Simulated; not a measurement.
# CoSc, a composed functional: a self-consistent calculation at fixed positions

Program: an electronic-structure code (development build), plane waves with its own PAW datasets. The cell is a known structure type with other elements put in, at an estimated volume. It was generated, and needn't be a real material.

## Input

Lengths are in Å, energies in eV and positions fractional. Keys for the starting density, mixing and convergence are left out.

```yaml
crystal:
  lattice:
    - [1.41763478, 2.45541437, 0.0]
    - [-1.41763478, 2.45541437, 0.0]
    - [0.0, 0.0, 4.70596901]
  atoms:
    - { symbol: Co, position: [0.0, 0.0, 0.0] }
    - { symbol: Sc, position: [0.3333, 0.3334, 0.5] }
kpoints:
  mp_grid: { grid: [7, 7, 4], shift: [0.0, 0.0, 0.5] }
magnetization:
  spin_polarized: false
scf:
  occupations: { method: fermi_dirac, width: 0.0334 }
  lower_state_search: "off"
hamiltonian:
  pseudopotentials: { kind: paw }
  xc: { exchange: rpbe, correlation: vwn5 }
basis:
  ecutwfc: 420
```

## Result

- Free energy: -7322.2521 eV per cell, -3661.1260 eV per atom (its zero depends on the PAW datasets)
- Energy extrapolated to zero smearing: -7322.2448 eV per cell
- Valence electrons: 28
- k-points at the start of the run: 32
- Spin: not polarised

Electrons near each atom are the smooth valence density's integral over a sphere (radii in Å: Co 1.39, Sc 1.40). The spheres may overlap, only waves up to 11 Å⁻¹ are summed, and the values aren't ionic charges.

| Atom | Electrons |
|---|---|
| Co 1 | 16.40 |
| Sc 2 | 9.81 |

Long-wave Fourier components of the smooth valence density, as its integral over the cell times exp(-iG·r), in electrons:

| h k l | d, Å | Re | Im |
|---|---|---|---|
| 0 0 1 | 4.706 | 6.41 | 0.00 |
| 0 1 0 | 2.455 | 8.64 | -4.57 |
| 1 0 0 | 2.455 | 8.64 | -4.57 |
| 1 1 0 | 2.455 | 8.64 | 4.57 |
| 0 0 2 | 2.353 | 15.9 | 0.00 |
| 0 1 1 | 2.177 | 12.5 | 4.00 |
| 0 1 -1 | 2.177 | 12.5 | 4.00 |
| 1 0 1 | 2.177 | 12.5 | 4.00 |
| 1 0 -1 | 2.177 | 12.5 | 4.00 |
| 1 1 1 | 2.177 | 12.5 | -4.00 |
| 1 1 -1 | 2.177 | 12.5 | -4.00 |
| 0 1 2 | 1.699 | 6.62 | -2.79 |
| 0 1 -2 | 1.699 | 6.62 | -2.79 |
| 1 0 2 | 1.699 | 6.62 | -2.79 |

This state isn't known to be the ground state.
